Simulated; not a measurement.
# Cr4O8H3, PBE: a self-consistent calculation at fixed positions

Program: an electronic-structure code (development build), plane waves with its own PAW datasets. The cell is a crystal's, with a point defect. It was generated, and needn't be a real material.

## Input

Lengths are in Å, energies in eV and positions fractional. Keys for the starting density, mixing and convergence are left out.

```yaml
crystal:
  lattice:
    - [4.945534, -0.023415, -0.01397]
    - [-0.029188, 4.310843, 2.925789]
    - [0.012199, -4.368664, 3.009824]
  atoms:
    - { symbol: Cr, position: [0.992753, 0.62729, 0.378459] }
    - { symbol: Cr, position: [0.00701, 0.107855, 0.861346] }
    - { symbol: Cr, position: [0.500733, 0.123421, 0.383602] }
    - { symbol: Cr, position: [0.516977, 0.610257, 0.871012] }
    - { symbol: O, position: [0.349282, 0.742699, 0.252413] }
    - { symbol: O, position: [0.356544, 0.238985, 0.772775] }
    - { symbol: O, position: [0.853101, 0.01989, 0.495285] }
    - { symbol: O, position: [0.857353, 0.522478, 0.998953] }
    - { symbol: O, position: [0.669868, 0.502473, 0.484502] }
    - { symbol: O, position: [0.664405, 0.004645, 0.979748] }
    - { symbol: O, position: [0.16068, 0.241291, 0.246567] }
    - { symbol: O, position: [0.169294, 0.749535, 0.751483] }
    - { symbol: H, position: [0.52095, 0.608437, 0.412155] }
    - { symbol: H, position: [0.035137, 0.142219, 0.356147] }
    - { symbol: H, position: [0.021866, 0.639047, 0.84508] }
kpoints:
  mp_grid: { grid: [4, 4, 4], shift: [0.5, 0.0, 0.5] }
magnetization:
  spin_polarized: false
scf:
  occupations: { method: fermi_dirac }
  lower_state_search: "off"
hamiltonian:
  pseudopotentials: { kind: paw }
  xc: pbe
basis:
  ecutwfc: 420
```

## Result

- Free energy: -18097.8187 eV per cell, -1206.5212 eV per atom (its zero depends on the PAW datasets)
- Energy extrapolated to zero smearing: -18097.5490 eV per cell
- Valence electrons: 107
- k-points at the start of the run: 32
- Spin: not polarised

Electrons near each atom are the smooth valence density's integral over a sphere (radii in Å: Cr 1.40, O 0.95, H 0.66). The spheres may overlap, only waves up to 11 Å⁻¹ are summed, and the values aren't ionic charges.

| Atom | Electrons |
|---|---|
| Cr 1 | 14.01 |
| Cr 2 | 14.03 |
| Cr 3 | 13.79 |
| Cr 4 | 13.87 |
| O 5 | 5.66 |
| O 6 | 5.62 |
| O 7 | 5.70 |
| O 8 | 5.69 |
| O 9 | 5.86 |
| O 10 | 5.59 |
| O 11 | 5.81 |
| O 12 | 5.80 |
| H 13 | 0.85 |
| H 14 | 0.85 |
| H 15 | 0.78 |

Long-wave Fourier components of the smooth valence density, as its integral over the cell times exp(-iG·r), in electrons:

| h k l | d, Å | Re | Im |
|---|---|---|---|
| 1 0 0 | 4.945 | 0.99 | 1.15 |
| 0 0 1 | 4.944 | -1.32 | 1.13 |
| 0 1 0 | 4.855 | 0.21 | 0.81 |
| 0 1 -1 | 4.339 | -0.51 | -0.39 |
| 1 0 1 | 3.497 | -0.26 | -0.70 |
| 1 0 -1 | 3.495 | 0.06 | -0.68 |
| 1 -1 0 | 3.482 | 2.66 | -3.09 |
| 1 1 0 | 3.447 | 0.50 | -0.50 |
| 1 -1 1 | 3.277 | 3.34 | 34.9 |
| 1 1 -1 | 3.246 | 0.08 | -34.8 |
| 0 1 1 | 2.967 | -0.60 | 1.97 |
| 0 1 -2 | 2.620 | -1.10 | -0.08 |
| 0 2 -1 | 2.580 | 1.15 | -1.16 |
| 1 -1 -1 | 2.551 | 15.6 | -1.64 |

This state isn't known to be the ground state.
